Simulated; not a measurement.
# O2H2Be2, PBE0: a self-consistent calculation at fixed positions

Program: an electronic-structure code (development build), plane waves with its own PAW datasets. The cell is a known structure type with other elements put in, at an estimated volume. It was generated, and needn't be a real material.

## Input

Lengths are in Å, energies in eV and positions fractional. Keys for the starting density, mixing and convergence are left out.

```yaml
crystal:
  lattice:
    - [2.811264, 0.0, 0.0]
    - [0.0, 2.895307, 0.0]
    - [1.07197, 0.0, 4.804739]
  atoms:
    - { symbol: O, position: [0.164, 0.25, 0.236] }
    - { symbol: O, position: [0.836, 0.75, 0.764] }
    - { symbol: H, position: [0.073, 0.25, 0.389] }
    - { symbol: H, position: [0.927, 0.75, 0.611] }
    - { symbol: Be, position: [0.32, 0.25, 0.821] }
    - { symbol: Be, position: [0.68, 0.75, 0.179] }
kpoints:
  mp_grid: { grid: [5, 4, 3], shift: [0, 0, 0] }
magnetization:
  spin_polarized: false
scf:
  occupations: { method: cold, width: 0.0471 }
hamiltonian:
  pseudopotentials: { kind: paw }
  xc: pbe0
basis:
  ecutwfc: 420
```

## Result

The hybrid ran on the mesh above. Its free energy and density were then corrected to a 7×6×4 mesh, by adding the change that a PBE run showed between the two meshes.

- Free energy: -1342.3015 eV per cell, -223.7169 eV per atom (its zero depends on the PAW datasets)
- Valence electrons: 18
- k-points at the start of the run: 24
- Spin: not polarised

Electrons near each atom are the smooth valence density's integral over a sphere (radii in Å: O 0.95, H 0.66, Be 1.31). The spheres may overlap, only waves up to 11 Å⁻¹ are summed, and the values aren't ionic charges.

| Atom | Electrons |
|---|---|
| O 1 | 6.12 |
| O 2 | 6.12 |
| H 3 | 1.88 |
| H 4 | 1.88 |
| Be 5 | 1.90 |
| Be 6 | 1.90 |

Long-wave Fourier components of the smooth valence density, as its integral over the cell times exp(-iG·r), in electrons:

| h k l | d, Å | Re | Im |
|---|---|---|---|
| 0 0 1 | 4.805 | 0.55 | 0.00 |
| 1 0 0 | 2.744 | 4.83 | 0.00 |
| 1 0 1 | 2.643 | -7.04 | 0.00 |
| 0 1 1 | 2.480 | -7.99 | 0.00 |
| 0 1 -1 | 2.480 | 7.99 | 0.00 |
| 0 0 2 | 2.402 | -7.56 | 0.00 |
| 1 0 -1 | 2.186 | 5.89 | 0.00 |
| 1 0 2 | 2.041 | -3.79 | 0.00 |
| 1 1 0 | 1.992 | -5.58 | 0.00 |
| 1 -1 0 | 1.992 | 5.58 | 0.00 |
| 1 1 1 | 1.952 | -3.66 | 0.00 |
| 1 -1 1 | 1.952 | 3.66 | 0.00 |
| 0 1 2 | 1.849 | -0.39 | 0.00 |
| 0 1 -2 | 1.849 | 0.39 | 0.00 |

This state isn't known to be the ground state.
